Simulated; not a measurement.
# Tl2Ga2Se4, PBE: a self-consistent calculation at fixed positions

Program: an electronic-structure code (development build), plane waves with its own PAW datasets. The cell matches entry 7221239 of the Crystallography Open Database, at 1.017 times its volume per atom.

## Input

Lengths are in Å, energies in eV and positions fractional. Keys for the starting density, mixing and convergence are left out.

```yaml
crystal:
  lattice:
    - [0.0, 0.0, 6.452615]
    - [4.048847, -4.048847, 3.226307]
    - [4.048847, 4.048847, -3.226307]
  atoms:
    - { symbol: Tl, position: [0.25, 0.0, 0.0] }
    - { symbol: Tl, position: [0.75, 0.0, 0.0] }
    - { symbol: Ga, position: [0.75, 0.5, 0.5] }
    - { symbol: Ga, position: [0.25, 0.5, 0.5] }
    - { symbol: Se, position: [0.657, 0.5, 0.814] }
    - { symbol: Se, position: [0.157, 0.186, 0.5] }
    - { symbol: Se, position: [0.343, 0.5, 0.186] }
    - { symbol: Se, position: [0.843, 0.814, 0.5] }
kpoints:
  mp_grid: { grid: [4, 3, 3], shift: [0.5, 0.0, 0.0] }
magnetization:
  spin_polarized: false
scf:
  occupations: { method: fermi_dirac }
  lower_state_search: "off"
hamiltonian:
  pseudopotentials: { kind: paw }
  xc: pbe
basis:
  ecutwfc: 420
```

## Result

- Free energy: -52335.0924 eV per cell, -6541.8865 eV per atom (its zero depends on the PAW datasets)
- Energy extrapolated to zero smearing: -52335.0918 eV per cell
- Valence electrons: 116
- k-points at the start of the run: 12
- Spin: not polarised

Electrons near each atom are the smooth valence density's integral over a sphere (radii in Å: Tl 1.40, Ga 1.40, Se 1.40). The spheres may overlap, only waves up to 11 Å⁻¹ are summed, and the values aren't ionic charges.

| Atom | Electrons |
|---|---|
| Tl 1 | 11.11 |
| Tl 2 | 11.11 |
| Ga 3 | 12.20 |
| Ga 4 | 12.20 |
| Se 5 | 15.07 |
| Se 6 | 15.07 |
| Se 7 | 15.07 |
| Se 8 | 15.07 |

Long-wave Fourier components of the smooth valence density, as its integral over the cell times exp(-iG·r), in electrons:

| h k l | d, Å | Re | Im |
|---|---|---|---|
| 0 0 1 | 5.726 | -19.0 | 0.00 |
| 0 1 0 | 5.726 | -19.0 | 0.00 |
| 0 1 1 | 4.049 | 18.5 | 0.00 |
| 0 1 -1 | 4.049 | 18.5 | 0.00 |
| 2 1 -1 | 3.226 | 12.3 | 0.00 |
| 1 0 1 | 3.158 | -34.6 | 0.00 |
| 1 1 1 | 3.158 | 34.6 | 0.00 |
| 1 -1 0 | 3.158 | 34.6 | 0.00 |
| 1 -1 -1 | 3.158 | -34.6 | 0.00 |
| 1 0 -2 | 3.158 | 34.6 | 0.00 |
| 1 2 0 | 3.158 | -34.6 | 0.00 |
| 1 1 -2 | 3.158 | -34.6 | 0.00 |
| 1 2 -1 | 3.158 | 34.6 | 0.00 |
| 0 0 2 | 2.863 | 37.0 | 0.00 |

This state isn't known to be the ground state.
